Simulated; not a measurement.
# In2F6, PBE: a self-consistent calculation at fixed positions

Program: an electronic-structure code (development build), plane waves with its own PAW datasets. The cell is a crystal's, with a point defect. It was generated, and needn't be a real material.

## Input

Lengths are in Å, energies in eV and positions fractional. Keys for the starting density, mixing and convergence are left out.

```yaml
crystal:
  lattice:
    - [1.454069, -4.552062, -0.000584]
    - [0.01991, 2.514385, -4.081914]
    - [6.426731, 4.563887, -0.03054]
  atoms:
    - { symbol: In, position: [0.833499, 0.757685, 0.754151] }
    - { symbol: F, position: [0.2397, 0.303006, 0.760003] }
    - { symbol: F, position: [0.711513, 0.185043, 0.725117] }
    - { symbol: F, position: [0.172983, 0.245429, 0.256466] }
    - { symbol: F, position: [0.734626, 0.658331, 0.244334] }
    - { symbol: F, position: [0.344094, 0.851165, 0.26836] }
    - { symbol: In, position: [0.036456, 0.019313, 0.996337] }
    - { symbol: F, position: [0.486345, 0.471425, 0.517883] }
kpoints:
  mp_grid: { grid: [5, 5, 3], shift: [0.5, 0.5, 0.5] }
magnetization:
  spin_polarized: false
scf:
  occupations: { method: fermi_dirac }
  lower_state_search: "off"
hamiltonian:
  pseudopotentials: { kind: paw }
  xc: pbe
basis:
  ecutwfc: 420
```

## Result

- Free energy: -16035.5688 eV per cell, -2004.4461 eV per atom (its zero depends on the PAW datasets)
- Energy extrapolated to zero smearing: -16035.4053 eV per cell
- Valence electrons: 68
- k-points at the start of the run: 38
- Spin: not polarised

Electrons near each atom are the smooth valence density's integral over a sphere (radii in Å: In 1.40, F 0.96). The spheres may overlap, only waves up to 11 Å⁻¹ are summed, and the values aren't ionic charges.

| Atom | Electrons |
|---|---|
| In 1 | 11.35 |
| F 2 | 6.67 |
| F 3 | 6.62 |
| F 4 | 6.44 |
| F 5 | 6.44 |
| F 6 | 6.44 |
| In 7 | 11.41 |
| F 8 | 6.47 |

Long-wave Fourier components of the smooth valence density, as its integral over the cell times exp(-iG·r), in electrons:

| h k l | d, Å | Re | Im |
|---|---|---|---|
| 0 0 1 | 7.370 | 3.43 | 5.50 |
| 0 1 0 | 4.079 | 4.44 | -0.56 |
| 1 0 0 | 4.075 | 5.30 | 0.86 |
| 1 -1 -1 | 4.075 | 4.88 | -4.75 |
| 0 1 1 | 3.901 | 20.2 | 0.79 |
| 1 0 -1 | 3.875 | 27.0 | -5.61 |
| 1 -1 0 | 3.873 | 27.1 | -2.75 |
| 0 0 2 | 3.685 | -23.6 | 0.17 |
| 1 -1 -2 | 3.322 | 1.98 | -1.32 |
| 1 0 1 | 3.321 | 3.50 | 2.36 |
| 0 1 -1 | 3.309 | 6.33 | 0.85 |
| 0 1 2 | 3.041 | -0.65 | -0.78 |
| 1 0 -2 | 3.018 | -3.48 | -6.52 |
| 1 -1 1 | 3.017 | 4.43 | 2.39 |

This state isn't known to be the ground state.
